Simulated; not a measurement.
# Ir4Y2Si4, PBEsol: a self-consistent calculation at fixed positions

Program: an electronic-structure code (development build), plane waves with its own PAW datasets. The cell is strained, with displaced atoms. It was generated, and needn't be a real material.

## Input

Lengths are in Å, energies in eV and positions fractional. Keys for the starting density, mixing and convergence are left out.

```yaml
crystal:
  lattice:
    - [3.992428, 0.003957, 0.0091]
    - [0.003957, 3.931662, -0.023645]
    - [0.021723, -0.056442, 9.760684]
  atoms:
    - { symbol: Ir, position: [0.783206, 0.269947, 0.003876] }
    - { symbol: Ir, position: [0.242475, 0.757552, 0.98431] }
    - { symbol: Ir, position: [0.276904, 0.247264, 0.618509] }
    - { symbol: Ir, position: [0.743755, 0.76225, 0.358981] }
    - { symbol: "Y", position: [0.211671, 0.267663, 0.262624] }
    - { symbol: "Y", position: [0.73424, 0.769291, 0.755474] }
    - { symbol: Si, position: [0.734272, 0.262814, 0.510663] }
    - { symbol: Si, position: [0.214736, 0.729679, 0.502609] }
    - { symbol: Si, position: [0.25165, 0.251146, 0.842477] }
    - { symbol: Si, position: [0.806583, 0.773939, 0.134932] }
kpoints:
  mp_grid: { grid: [5, 5, 2], shift: [0.0, 0.5, 0.0] }
magnetization:
  spin_polarized: false
scf:
  occupations: { method: fermi_dirac }
  lower_state_search: "off"
hamiltonian:
  pseudopotentials: { kind: paw }
  xc: pbesol
basis:
  ecutwfc: 420
```

## Result

- Free energy: -57280.7062 eV per cell, -5728.0706 eV per atom (its zero depends on the PAW datasets)
- Energy extrapolated to zero smearing: -57280.6270 eV per cell
- Valence electrons: 106
- k-points at the start of the run: 26
- Spin: not polarised

Electrons near each atom are the smooth valence density's integral over a sphere (radii in Å: Ir 1.40, Y 1.40, Si 1.40). The spheres may overlap, only waves up to 11 Å⁻¹ are summed, and the values aren't ionic charges.

| Atom | Electrons |
|---|---|
| Ir 1 | 16.33 |
| Ir 2 | 16.37 |
| Ir 3 | 16.93 |
| Ir 4 | 16.57 |
| Y 5 | 9.06 |
| Y 6 | 9.08 |
| Si 7 | 4.40 |
| Si 8 | 4.26 |
| Si 9 | 4.36 |
| Si 10 | 4.54 |

Long-wave Fourier components of the smooth valence density, as its integral over the cell times exp(-iG·r), in electrons:

| h k l | d, Å | Re | Im |
|---|---|---|---|
| 0 0 1 | 9.760 | 6.87 | 0.26 |
| 0 0 2 | 4.880 | 13.3 | 3.02 |
| 1 0 0 | 3.992 | 2.47 | -0.02 |
| 0 1 0 | 3.932 | 0.16 | 0.00 |
| 1 0 1 | 3.701 | 13.3 | -1.99 |
| 1 0 -1 | 3.689 | -3.58 | 5.49 |
| 0 1 -1 | 3.662 | -6.67 | 1.40 |
| 0 1 1 | 3.632 | 4.59 | 3.01 |
| 0 0 3 | 3.253 | 32.9 | 5.53 |
| 1 0 2 | 3.097 | -13.0 | -1.65 |
| 1 0 -2 | 3.083 | 16.8 | -3.90 |
| 0 1 -2 | 3.079 | 18.9 | -3.30 |
| 0 1 2 | 3.044 | -21.3 | -2.19 |
| 1 1 0 | 2.804 | -10.0 | -0.94 |

This state isn't known to be the ground state.
